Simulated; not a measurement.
# Pr2Cs2Cd2Se6, PBE: a self-consistent calculation at fixed positions

Program: an electronic-structure code (development build), plane waves with its own PAW datasets. The cell is strained, with displaced atoms. It was generated, and needn't be a real material.

## Input

Lengths are in Å, energies in eV and positions fractional. Keys for the starting density, mixing and convergence are left out.

```yaml
crystal:
  lattice:
    - [4.400522, 0.008976, -0.01601]
    - [2.184035, -7.930473, 0.006535]
    - [0.041713, 0.020956, -11.490784]
  atoms:
    - { symbol: Pr, position: [0.020691, 0.992308, 0.997622] }
    - { symbol: Pr, position: [0.960261, 0.017851, 0.487394] }
    - { symbol: Cs, position: [0.761496, 0.499439, 0.741586] }
    - { symbol: Cs, position: [0.252144, 0.476452, 0.26455] }
    - { symbol: Cd, position: [0.453734, 0.079262, 0.751169] }
    - { symbol: Cd, position: [0.52146, 0.930879, 0.242705] }
    - { symbol: Se, position: [0.056276, 0.877028, 0.761375] }
    - { symbol: Se, position: [0.931857, 0.112173, 0.246562] }
    - { symbol: Se, position: [0.383312, 0.263698, 0.954705] }
    - { symbol: Se, position: [0.629148, 0.753286, 0.44924] }
    - { symbol: Se, position: [0.604069, 0.756121, 0.066634] }
    - { symbol: Se, position: [0.358242, 0.233623, 0.554851] }
kpoints:
  mp_grid: { grid: [4, 3, 2], shift: [0.0, 0.0, 0.0] }
magnetization:
  spin_polarized: false
scf:
  occupations: { method: fermi_dirac }
  lower_state_search: "off"
hamiltonian:
  pseudopotentials: { kind: paw }
  xc: pbe
basis:
  ecutwfc: 420
```

## Result

- Free energy: -74548.6490 eV per cell, -6212.3874 eV per atom (its zero depends on the PAW datasets)
- Energy extrapolated to zero smearing: -74548.1125 eV per cell
- Valence electrons: 180
- k-points at the start of the run: 14
- Spin: not polarised

Electrons near each atom are the smooth valence density's integral over a sphere (radii in Å: Pr 1.40, Cs 1.40, Cd 1.40, Se 1.40). The spheres may overlap, only waves up to 11 Å⁻¹ are summed, and the values aren't ionic charges.

| Atom | Electrons |
|---|---|
| Pr 1 | 10.37 |
| Pr 2 | 10.38 |
| Cs 3 | 6.70 |
| Cs 4 | 6.70 |
| Cd 5 | 18.75 |
| Cd 6 | 18.88 |
| Se 7 | 15.06 |
| Se 8 | 15.15 |
| Se 9 | 14.96 |
| Se 10 | 15.00 |
| Se 11 | 15.11 |
| Se 12 | 15.12 |

Long-wave Fourier components of the smooth valence density, as its integral over the cell times exp(-iG·r), in electrons:

| h k l | d, Å | Re | Im |
|---|---|---|---|
| 0 0 1 | 11.491 | 1.08 | -2.35 |
| 0 1 0 | 7.935 | 64.2 | -1.97 |
| 0 1 -1 | 6.540 | -14.6 | 3.78 |
| 0 1 1 | 6.518 | 15.6 | -0.45 |
| 0 0 2 | 5.745 | -12.2 | -1.04 |
| 0 1 -2 | 4.662 | -20.8 | -0.46 |
| 0 1 2 | 4.646 | -20.8 | -1.89 |
| 1 0 0 | 4.245 | -28.3 | -2.08 |
| 1 1 0 | 4.236 | -28.3 | -0.57 |
| 1 0 1 | 3.992 | 17.0 | -1.18 |
| 1 1 1 | 3.982 | -14.4 | -0.09 |
| 1 0 -1 | 3.972 | -21.0 | -5.65 |
| 0 2 0 | 3.967 | -5.31 | 0.48 |
| 1 1 -1 | 3.967 | 23.7 | 1.34 |

This state isn't known to be the ground state.
